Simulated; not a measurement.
# MgN2Be2, PBE: a self-consistent calculation at fixed positions

Program: an electronic-structure code (development build), plane waves with its own PAW datasets. The cell is strained, with displaced atoms. It was generated, and needn't be a real material.

## Input

Lengths are in Å, energies in eV and positions fractional. Keys for the starting density, mixing and convergence are left out.

```yaml
crystal:
  lattice:
    - [1.498214, 2.581087, -0.007063]
    - [-1.456944, 2.55726, -0.01635]
    - [0.015989, -0.023272, 5.056334]
  atoms:
    - { symbol: Mg, position: [0.000565, 0.00534, 0.009082] }
    - { symbol: "N", position: [0.327787, 0.337417, 0.270323] }
    - { symbol: "N", position: [0.655293, 0.685345, 0.722993] }
    - { symbol: Be, position: [0.34282, 0.318412, 0.606321] }
    - { symbol: Be, position: [0.66518, 0.656613, 0.370344] }
kpoints:
  mp_grid: { grid: [7, 7, 4], shift: [0.5, 0.0, 0.5] }
magnetization:
  spin_polarized: false
scf:
  occupations: { method: fermi_dirac }
  lower_state_search: "off"
hamiltonian:
  pseudopotentials: { kind: paw }
  xc: pbe
basis:
  ecutwfc: 420
```

## Result

- Free energy: -2882.2931 eV per cell, -576.4586 eV per atom (its zero depends on the PAW datasets)
- Energy extrapolated to zero smearing: -2882.2931 eV per cell
- Valence electrons: 24
- k-points at the start of the run: 98
- Spin: not polarised

Electrons near each atom are the smooth valence density's integral over a sphere (radii in Å: Mg 1.40, N 1.02, Be 1.31). The spheres may overlap, only waves up to 11 Å⁻¹ are summed, and the values aren't ionic charges.

| Atom | Electrons |
|---|---|
| Mg 1 | 9.68 |
| N 2 | 5.17 |
| N 3 | 5.09 |
| Be 4 | 3.62 |
| Be 5 | 3.59 |

Long-wave Fourier components of the smooth valence density, as the integral over the cell of the density times exp(-iG·r), in electrons:

| h k l | d, Å | Re | Im |
|---|---|---|---|
| 0 0 1 | 5.056 | 5.34 | -0.61 |
| 1 0 0 | 2.579 | 3.05 | -0.20 |
| 1 1 0 | 2.569 | 3.04 | -0.19 |
| 0 1 0 | 2.544 | 3.47 | -0.05 |
| 0 0 2 | 2.528 | 0.83 | -1.00 |
| 1 1 -1 | 2.299 | 2.66 | 0.26 |
| 1 0 1 | 2.299 | 2.63 | -0.65 |
| 1 0 -1 | 2.297 | 11.1 | 0.50 |
| 1 1 1 | 2.282 | 11.0 | -0.58 |
| 0 1 -1 | 2.282 | 11.1 | -0.34 |
| 0 1 1 | 2.263 | 2.40 | -0.26 |
| 1 1 -2 | 1.810 | 7.85 | 0.25 |
| 1 0 2 | 1.806 | 7.79 | -0.39 |
| 1 0 -2 | 1.805 | 6.20 | 0.62 |

This state isn't known to be the ground state.
